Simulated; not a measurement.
# H2Y2C, r2SCAN +U: a self-consistent calculation at fixed positions

Program: an electronic-structure code (development build), plane waves with its own PAW datasets. The cell is strained, with displaced atoms. It was generated, and needn't be a real material.

## Input

Lengths are in Å, energies in eV and positions fractional. Keys for the starting density, mixing and convergence are left out.

```yaml
crystal:
  lattice:
    - [1.807954, 3.152031, 0.044181]
    - [-1.827826, 3.163503, 0.02484]
    - [0.03173, 0.065376, 6.019972]
  atoms:
    - { symbol: H, position: [0.339249, 0.363721, 0.627597] }
    - { symbol: H, position: [0.618032, 0.720483, 0.394358] }
    - { symbol: "Y", position: [0.363756, 0.352289, 0.211165] }
    - { symbol: "Y", position: [0.609478, 0.69254, 0.776259] }
    - { symbol: C, position: [0.034988, 0.002268, 0.994876] }
kpoints:
  mp_grid: { grid: [6, 6, 3], shift: [0.5, 0.5, 0.5] }
magnetization:
  spin_polarized: false
scf:
  occupations: { method: fermi_dirac }
  lower_state_search: "off"
hamiltonian:
  pseudopotentials: { kind: paw }
  xc: r2scan
  hubbard:
    projectors: all-electron-ortho-atomic
    sites: [{ species: "Y", l: d, u_eff: 6.23 }]
basis:
  ecutwfc: 500
```

## Result

- Free energy: -7997.2570 eV per cell, -1599.4514 eV per atom (its zero depends on the PAW datasets)
- Energy extrapolated to zero smearing: -7997.2570 eV per cell
- Valence electrons: 28
- k-points at the start of the run: 54
- Spin: not polarised

Electrons near each atom are the smooth valence density's integral over a sphere (radii in Å: H 0.66, Y 1.40, C 1.06). The spheres may overlap, only waves up to 11 Å⁻¹ are summed, and the values aren't ionic charges.

| Atom | Electrons |
|---|---|
| H 1 | 0.74 |
| H 2 | 0.73 |
| Y 3 | 8.84 |
| Y 4 | 8.94 |
| C 5 | 3.93 |

Eigenvalues of the Hubbard occupation matrices (for one spin):

- Y 3 4d: 0.08 0.09 0.12 0.23 0.25
- Y 4 4d: 0.08 0.10 0.15 0.23 0.27

Long-wave Fourier components of the smooth valence density, as its integral over the cell times exp(-iG·r), in electrons:

| h k l | d, Å | Re | Im |
|---|---|---|---|
| 0 0 1 | 6.019 | 6.01 | 0.39 |
| 0 1 0 | 3.159 | -3.21 | 0.94 |
| 1 1 0 | 3.157 | -0.96 | -0.42 |
| 1 0 0 | 3.142 | -6.24 | -1.43 |
| 0 0 2 | 3.009 | -6.82 | -0.63 |
| 1 1 1 | 2.821 | 10.7 | -0.60 |
| 1 0 1 | 2.808 | -3.97 | -1.35 |
| 0 1 1 | 2.799 | -5.32 | 0.47 |
| 0 1 -1 | 2.796 | 9.29 | -1.31 |
| 1 1 -1 | 2.771 | -5.70 | 0.20 |
| 1 0 -1 | 2.763 | 7.45 | -0.42 |
| 1 1 2 | 2.203 | 6.85 | -0.46 |
| 1 0 2 | 2.195 | 3.05 | 0.17 |
| 0 1 2 | 2.181 | 1.07 | 0.53 |

This state isn't known to be the ground state.
